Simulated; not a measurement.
# Ti2Se2, r2SCAN: a self-consistent calculation at fixed positions

Program: an electronic-structure code (development build), plane waves with its own PAW datasets. The cell is a known structure type with other elements put in, at an estimated volume. It was generated, and needn't be a real material.

## Input

Lengths are in Å, energies in eV and positions fractional. Keys for the starting density, mixing and convergence are left out.

```yaml
crystal:
  lattice:
    - [5.60997454, 2.80498727, 2.80498727]
    - [2.80498727, 5.60997454, 2.80498727]
    - [2.80498727, 2.80498727, 5.60997454]
  atoms:
    - { symbol: Ti, position: [0.0, 0.0, 0.0], spin: 2.0 }
    - { symbol: Ti, position: [0.5, 0.5, 0.5], spin: -2.0 }
    - { symbol: Se, position: [0.25, 0.25, 0.25] }
    - { symbol: Se, position: [0.75, 0.75, 0.75] }
kpoints:
  mp_grid: { grid: [5, 5, 5], shift: [0.5, 0.5, 0.5] }
magnetization:
  spin_polarized: true
scf:
  occupations: { method: fermi_dirac, width: 0.0283 }
hamiltonian:
  pseudopotentials: { kind: paw }
  xc: r2scan
basis:
  ecutwfc: 500
```

## Result

- Free energy: -15969.1503 eV per cell, -3992.2876 eV per atom (its zero depends on the PAW datasets)
- Energy extrapolated to zero smearing: -15969.1501 eV per cell
- Valence electrons: 56
- k-points at the start of the run: 63 (the crystal's symmetry wasn't imposed)
- Spin: collinear
- Total spin moment of the cell: about 0.0 μB

Electrons near each atom are the smooth valence density's integral over a sphere (radii in Å: Ti 1.40, Se 1.40). The spheres may overlap, only waves up to 11 Å⁻¹ are summed, and the values aren't ionic charges. The spin moments are the program's own, from other spheres that don't overlap.

| Atom | Electrons | Spin moment, μB |
|---|---|---|
| Ti 1 | 10.58 | 1.56 |
| Ti 2 | 10.58 | -1.56 |
| Se 3 | 15.15 | 0.00 |
| Se 4 | 15.15 | 0.00 |

Long-wave Fourier components of the smooth valence density, as the integral over the cell of the density times exp(-iG·r), in electrons:

| h k l | d, Å | Re | Im |
|---|---|---|---|
| 0 1 1 | 3.239 | -7.53 | 0.00 |
| 1 1 0 | 3.239 | -7.53 | 0.00 |
| 1 0 1 | 3.239 | -7.47 | 0.00 |
| 2 2 2 | 3.239 | -7.52 | 0.00 |
| 1 1 2 | 2.805 | 34.7 | 0.00 |
| 2 1 1 | 2.805 | 34.7 | 0.00 |
| 1 2 1 | 2.805 | 34.6 | 0.00 |
| 1 0 -1 | 1.983 | 25.0 | 0.00 |
| 0 1 -1 | 1.983 | 25.3 | 0.00 |
| 1 -1 0 | 1.983 | 25.3 | 0.00 |
| 2 3 3 | 1.983 | 25.0 | 0.00 |
| 3 2 3 | 1.983 | 25.3 | 0.00 |
| 3 3 2 | 1.983 | 25.0 | 0.00 |
| 0 0 2 | 1.692 | -5.06 | 0.00 |

This state isn't known to be the ground state.
